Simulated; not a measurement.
# Lu2Ru2Ni2S6, r2SCAN: a self-consistent calculation at fixed positions

Program: an electronic-structure code (development build), plane waves with its own PAW datasets. The cell is a known structure type with other elements put in, at an estimated volume. It was generated, and needn't be a real material.

## Input

Lengths are in Å, energies in eV and positions fractional. Keys for the starting density, mixing and convergence are left out.

```yaml
crystal:
  lattice:
    - [3.699468, 0.0, 0.0]
    - [1.849734, -6.124917, 0.0]
    - [0.0, 0.0, -9.478524]
  atoms:
    - { symbol: Lu, position: [0.0, 0.0, 0.0] }
    - { symbol: Lu, position: [0.0, 0.0, 0.5] }
    - { symbol: Ru, position: [0.74784, 0.50432, 0.75] }
    - { symbol: Ru, position: [0.25216, 0.49568, 0.25] }
    - { symbol: Ni, position: [0.47066, 0.05868, 0.75] }
    - { symbol: Ni, position: [0.52934, 0.94132, 0.25] }
    - { symbol: S, position: [0.36458, 0.27084, 0.9363] }
    - { symbol: S, position: [0.63542, 0.72916, 0.4363] }
    - { symbol: S, position: [0.63542, 0.72916, 0.0637] }
    - { symbol: S, position: [0.36458, 0.27084, 0.5637] }
    - { symbol: S, position: [0.0758, 0.8484, 0.75] }
    - { symbol: S, position: [0.9242, 0.1516, 0.25] }
kpoints:
  mp_grid: { grid: [5, 3, 2], shift: [0.0, 0.5, 0.5] }
magnetization:
  spin_polarized: false
scf:
  occupations: { method: fermi_dirac }
  lower_state_search: "off"
hamiltonian:
  pseudopotentials: { kind: paw }
  xc: r2scan
basis:
  ecutwfc: 500
```

## Result

- Free energy: -58399.4485 eV per cell, -4866.6207 eV per atom (its zero depends on the PAW datasets)
- Energy extrapolated to zero smearing: -58399.2287 eV per cell
- Valence electrons: 154
- k-points at the start of the run: 8
- Spin: not polarised

Electrons near each atom are the smooth valence density's integral over a sphere (radii in Å: Lu 1.40, Ru 1.40, Ni 1.38, S 1.32). The spheres may overlap, only waves up to 11 Å⁻¹ are summed, and the values aren't ionic charges.

| Atom | Electrons |
|---|---|
| Lu 1 | 23.19 |
| Lu 2 | 23.19 |
| Ru 3 | 14.52 |
| Ru 4 | 14.52 |
| Ni 5 | 18.13 |
| Ni 6 | 18.13 |
| S 7 | 5.48 |
| S 8 | 5.48 |
| S 9 | 5.48 |
| S 10 | 5.48 |
| S 11 | 5.58 |
| S 12 | 5.58 |

Long-wave Fourier components of the smooth valence density, as its integral over the cell times exp(-iG·r), in electrons:

| h k l | d, Å | Re | Im |
|---|---|---|---|
| 0 1 0 | 6.125 | 51.0 | 0.00 |
| 0 1 1 | 5.144 | 10.6 | 0.00 |
| 0 1 -1 | 5.144 | -10.6 | 0.00 |
| 0 0 2 | 4.739 | -11.9 | 0.00 |
| 0 1 2 | 3.748 | 28.0 | 0.00 |
| 0 1 -2 | 3.748 | 28.0 | 0.00 |
| 1 0 0 | 3.542 | 5.63 | 0.00 |
| 1 1 0 | 3.542 | 5.63 | 0.00 |
| 1 0 1 | 3.317 | -9.32 | 0.00 |
| 1 0 -1 | 3.317 | 9.32 | 0.00 |
| 1 1 1 | 3.317 | 9.32 | 0.00 |
| 1 1 -1 | 3.317 | -9.32 | 0.00 |
| 0 2 0 | 3.062 | 62.5 | 0.00 |
| 0 2 1 | 2.914 | 13.4 | 0.00 |

This state isn't known to be the ground state.
